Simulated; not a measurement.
# Pb2Se2SnLi2Au, a composed functional: a self-consistent calculation at fixed positions

Program: an electronic-structure code (development build), plane waves with its own PAW datasets. The cell is a stack of two films. It was generated, and needn't be a real material.

## Input

Lengths are in Å, energies in eV and positions fractional. Keys for the starting density, mixing and convergence are left out.

```yaml
crystal:
  lattice:
    - [4.47631, -0.024044, -0.070111]
    - [2.217332, 3.924927, -0.00688]
    - [-0.176536, 0.081918, 11.429255]
  atoms:
    - { symbol: Pb, position: [0.161388, 0.30341, 0.242929] }
    - { symbol: Pb, position: [0.492192, 0.659113, 0.525026] }
    - { symbol: Se, position: [0.405785, 0.725133, 0.066657] }
    - { symbol: Se, position: [0.819296, 0.976734, 0.362766] }
    - { symbol: Sn, position: [0.257868, 0.110421, 0.942907] }
    - { symbol: Li, position: [0.639905, 0.427608, 0.750411] }
    - { symbol: Li, position: [0.338775, 0.055552, 0.670343] }
    - { symbol: Au, position: [0.036532, 0.730052, 0.845867] }
kpoints:
  mp_grid: { grid: [5, 5, 2], shift: [0.0, 0.0, 0.5] }
magnetization:
  spin_polarized: false
scf:
  occupations: { method: cold, width: 0.199 }
  lower_state_search: "off"
hamiltonian:
  pseudopotentials: { kind: paw }
  xc: { exchange: r2scan, correlation: pbe }
basis:
  ecutwfc: 500
```

## Result

- Free energy: -54401.8034 eV per cell, -6800.2254 eV per atom (its zero depends on the PAW datasets)
- Energy extrapolated to zero smearing: -54401.8056 eV per cell
- Valence electrons: 99
- k-points at the start of the run: 25
- Spin: not polarised

Electrons near each atom are the smooth valence density's integral over a sphere (radii in Å: Pb 1.40, Se 1.40, Sn 1.40, Li 1.40, Au 1.40). The spheres may overlap, only waves up to 11 Å⁻¹ are summed, and the values aren't ionic charges.

| Atom | Electrons |
|---|---|
| Pb 1 | 11.85 |
| Pb 2 | 11.94 |
| Se 3 | 15.47 |
| Se 4 | 14.98 |
| Sn 5 | 12.70 |
| Li 6 | 2.70 |
| Li 7 | 2.78 |
| Au 8 | 17.91 |

Long-wave Fourier components of the smooth valence density, as its integral over the cell times exp(-iG·r), in electrons:

| h k l | d, Å | Re | Im |
|---|---|---|---|
| 0 0 1 | 11.424 | 13.1 | -4.11 |
| 0 0 2 | 5.712 | 5.93 | 20.0 |
| 0 1 0 | 3.937 | 8.31 | 19.7 |
| 1 0 0 | 3.908 | 1.39 | -17.1 |
| 1 1 0 | 3.873 | 3.63 | -2.05 |
| 0 0 3 | 3.808 | -2.00 | 4.40 |
| 0 1 1 | 3.738 | -11.1 | -0.86 |
| 1 0 -1 | 3.736 | 0.07 | -26.0 |
| 0 1 -1 | 3.706 | 10.9 | 9.78 |
| 1 1 -1 | 3.690 | -2.25 | -9.86 |
| 1 0 1 | 3.659 | 8.00 | -20.4 |
| 1 1 1 | 3.646 | -6.91 | -4.09 |
| 1 0 -2 | 3.277 | -13.3 | -31.6 |
| 0 1 2 | 3.263 | 1.70 | 29.4 |

This state isn't known to be the ground state.
